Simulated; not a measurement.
# AgBi, r2SCAN: a self-consistent calculation at fixed positions

Program: an electronic-structure code (development build), plane waves with its own PAW datasets. The cell is a known structure type with other elements put in, at an estimated volume. It was generated, and needn't be a real material.

## Input

Lengths are in Å, energies in eV and positions fractional. Keys for the starting density, mixing and convergence are left out.

```yaml
crystal:
  lattice:
    - [0.0, 2.869623, 2.869623]
    - [2.869623, 0.0, 2.869623]
    - [2.869623, 2.869623, 0.0]
  atoms:
    - { symbol: Ag, position: [0.5, 0.5, 0.5] }
    - { symbol: Bi, position: [0.0, 0.0, 0.0] }
kpoints:
  mp_grid: { grid: [5, 5, 5], shift: [0.0, 0.0, 0.0] }
magnetization:
  spin_polarized: false
scf:
  occupations: { method: fermi_dirac, width: 0.0123 }
  lower_state_search: "off"
hamiltonian:
  pseudopotentials: { kind: paw }
  xc: r2scan
basis:
  ecutwfc: 500
```

## Result

- Free energy: -20014.4298 eV per cell, -10007.2149 eV per atom (its zero depends on the PAW datasets)
- Energy extrapolated to zero smearing: -20014.4282 eV per cell
- Valence electrons: 34
- k-points at the start of the run: 10
- Spin: not polarised

Electrons near each atom are the smooth valence density's integral over a sphere (radii in Å: Ag 1.40, Bi 1.40). The spheres may overlap, only waves up to 11 Å⁻¹ are summed, and the values aren't ionic charges.

| Atom | Electrons |
|---|---|
| Ag 1 | 18.18 |
| Bi 2 | 12.89 |

Long-wave Fourier components of the smooth valence density, as its integral over the cell times exp(-iG·r), in electrons:

| h k l | d, Å | Re | Im |
|---|---|---|---|
| 0 0 1 | 3.314 | -4.79 | 0.00 |
| 0 1 0 | 3.314 | -4.79 | 0.00 |
| 1 0 0 | 3.314 | -4.79 | 0.00 |
| 1 1 1 | 3.314 | -4.79 | 0.00 |
| 0 1 1 | 2.870 | 19.7 | 0.00 |
| 1 0 1 | 2.870 | 19.7 | 0.00 |
| 1 1 0 | 2.870 | 19.7 | 0.00 |
| 0 1 -1 | 2.029 | 13.0 | 0.00 |
| 1 0 -1 | 2.029 | 13.0 | 0.00 |
| 1 1 2 | 2.029 | 13.0 | 0.00 |
| 1 -1 0 | 2.029 | 13.0 | 0.00 |
| 1 2 1 | 2.029 | 13.0 | 0.00 |
| 2 1 1 | 2.029 | 13.0 | 0.00 |
| 0 1 2 | 1.730 | -3.46 | 0.00 |

This state isn't known to be the ground state.
